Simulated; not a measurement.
# O6Cr2, PBE with spin-orbit coupling: a self-consistent calculation at fixed positions

Program: an electronic-structure code (development build), plane waves with its own PAW datasets. The cell is strained, with displaced atoms. It was generated, and needn't be a real material.

## Input

Lengths are in Å, energies in eV and positions fractional. Keys for the starting density, mixing and convergence are left out.

```yaml
crystal:
  lattice:
    - [2.41913287, 4.32779049, -0.02417361]
    - [2.31239216, -4.26805211, -0.01517361]
    - [0.04718545, 0.00604032, -5.66681654]
  atoms:
    - { symbol: O, position: [0.14433296, 0.46733644, 0.74062533] }
    - { symbol: O, position: [0.45602907, 0.14599097, 0.25742308] }
    - { symbol: Cr, position: [0.90037456, 0.104132, 0.75106852] }
    - { symbol: Cr, position: [0.09499515, 0.89495523, 0.25124552] }
    - { symbol: O, position: [0.88986519, 0.88605938, 0.00022078] }
    - { symbol: O, position: [0.88720105, 0.88822995, 0.50111211] }
    - { symbol: O, position: [0.65323386, 0.19995269, 0.75088613] }
    - { symbol: O, position: [0.20343115, 0.66324973, 0.24275782] }
kpoints:
  mp_grid: { grid: [4, 5, 3], shift: [0.5, 0.5, 0.5] }
magnetization:
  noncollinear: true
  spin_orbit: true
scf:
  occupations: { method: fermi_dirac, width: 0.0272 }
hamiltonian:
  pseudopotentials: { kind: paw_fr }
  xc: pbe
basis:
  ecutwfc: 420
```

## Result

- Free energy: -10155.3604 eV per cell, -1269.4201 eV per atom (its zero depends on the PAW datasets)
- Energy extrapolated to zero smearing: -10155.3604 eV per cell
- Valence electrons: 64
- k-points at the start of the run: 30
- Spin: spinor wavefunctions, with every site's spin moment under 0.01 μB

Electrons near each atom are the smooth valence density's integral over a sphere (radii in Å: O 0.95, Cr 1.40). The spheres may overlap, only waves up to 11 Å⁻¹ are summed, and the values aren't ionic charges.

| Atom | Electrons |
|---|---|
| O 1 | 5.78 |
| O 2 | 5.75 |
| Cr 3 | 17.24 |
| Cr 4 | 17.39 |
| O 5 | 5.76 |
| O 6 | 5.77 |
| O 7 | 5.76 |
| O 8 | 5.85 |

Long-wave Fourier components of the smooth valence density, as its integral over the cell times exp(-iG·r), in electrons:

| h k l | d, Å | Re | Im |
|---|---|---|---|
| 0 0 1 | 5.666 | -0.32 | 0.04 |
| 1 -1 0 | 4.297 | 2.77 | -0.40 |
| 1 0 0 | 4.188 | 22.4 | 0.78 |
| 0 1 0 | 4.101 | 21.8 | 1.14 |
| 1 -1 1 | 3.427 | -25.0 | -0.53 |
| 1 -1 -1 | 3.421 | 24.9 | 0.50 |
| 1 0 1 | 3.393 | -17.2 | 3.39 |
| 0 1 1 | 3.344 | 17.6 | -3.16 |
| 1 0 -1 | 3.343 | 17.3 | -3.13 |
| 0 1 -1 | 3.301 | -17.5 | 3.85 |
| 0 0 2 | 2.833 | -26.0 | -0.26 |
| 2 -1 0 | 2.478 | 5.70 | 13.3 |
| 1 -2 0 | 2.424 | 5.44 | -12.8 |
| 1 -1 2 | 2.367 | 13.7 | 0.51 |

This state isn't known to be the ground state.
